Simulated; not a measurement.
# F6ZnPd, PBE +U with spin-orbit coupling: a self-consistent calculation at fixed positions

Program: an electronic-structure code (development build), plane waves with its own PAW datasets. The cell is a known structure type with other elements put in, then strained and with its atoms displaced. It was generated, and needn't be a real material.

## Input

Lengths are in Å, energies in eV and positions fractional. Keys for the starting density, mixing and convergence are left out.

```yaml
crystal:
  lattice:
    - [4.818142, 0.000859, 0.013007]
    - [-2.408327, 4.248639, -0.009712]
    - [-2.396541, 1.412429, 4.570356]
  atoms:
    - { symbol: F, position: [0.277489, 0.10945, 0.791621] }
    - { symbol: F, position: [0.948311, 0.435197, 0.734721] }
    - { symbol: F, position: [0.580421, 0.736376, 0.741229] }
    - { symbol: F, position: [0.707394, 0.877479, 0.24959] }
    - { symbol: F, position: [0.103539, 0.637598, 0.232118] }
    - { symbol: F, position: [0.462223, 0.254625, 0.229276] }
    - { symbol: Zn, position: [0.513427, 0.534487, 0.477699] }
    - { symbol: Pd, position: [0.993066, 0.020087, 0.993976], spin: 1, spin_axis: [-0.44792, 0.26399, 0.85421] }
kpoints:
  mp_grid: { grid: [5, 5, 4], shift: [0.0, 0.0, 0.5] }
magnetization:
  noncollinear: true
  spin_orbit: true
scf:
  occupations: { method: cold, width: 0.0325 }
hamiltonian:
  pseudopotentials: { kind: paw_fr }
  xc: pbe
  hubbard:
    projectors: all-electron-ortho-atomic
    sites: [{ species: Pd, l: d, u_eff: 1.86 }]
basis:
  ecutwfc: 420
```

## Result

- Free energy: -15138.2141 eV per cell, -1892.2768 eV per atom (its zero depends on the PAW datasets)
- Energy extrapolated to zero smearing: -15138.2141 eV per cell
- Valence electrons: 72
- k-points at the start of the run: 100
- Spin: spinor wavefunctions, with every site's spin moment under 0.01 μB

Electrons near each atom are the smooth valence density's integral over a sphere (radii in Å: F 0.96, Zn 1.40, Pd 1.40). The spheres may overlap, only waves up to 11 Å⁻¹ are summed, and the values aren't ionic charges.

| Atom | Electrons |
|---|---|
| F 1 | 6.69 |
| F 2 | 6.69 |
| F 3 | 6.67 |
| F 4 | 6.80 |
| F 5 | 6.72 |
| F 6 | 6.61 |
| Zn 7 | 12.35 |
| Pd 8 | 17.69 |

Eigenvalues of the Hubbard occupation matrices (spin and orbital together):

- Pd 8 4d: 0.49 0.50 0.52 0.53 0.98 0.98 0.98 0.98 0.99 0.99

Long-wave Fourier components of the smooth valence density, as its integral over the cell times exp(-iG·r), in electrons:

| h k l | d, Å | Re | Im |
|---|---|---|---|
| 0 0 1 | 4.578 | 6.78 | -0.99 |
| 0 1 0 | 4.061 | 3.03 | 2.97 |
| 1 0 0 | 4.014 | 0.79 | 1.05 |
| 1 -1 -1 | 4.002 | 6.89 | -2.40 |
| 0 1 1 | 3.611 | 25.7 | -4.92 |
| 1 -1 0 | 3.586 | 20.3 | 1.84 |
| 1 0 -1 | 3.572 | 19.1 | -6.37 |
| 0 1 -1 | 2.672 | 16.1 | -4.03 |
| 1 0 1 | 2.661 | 18.8 | 0.94 |
| 1 -1 -2 | 2.649 | 17.6 | -2.30 |
| 1 1 0 | 2.442 | 2.14 | -1.84 |
| 1 -2 -1 | 2.442 | 4.01 | 3.69 |
| 2 -1 -1 | 2.409 | 3.33 | 3.40 |
| 0 1 2 | 2.305 | 4.04 | -0.09 |

This state isn't known to be the ground state.
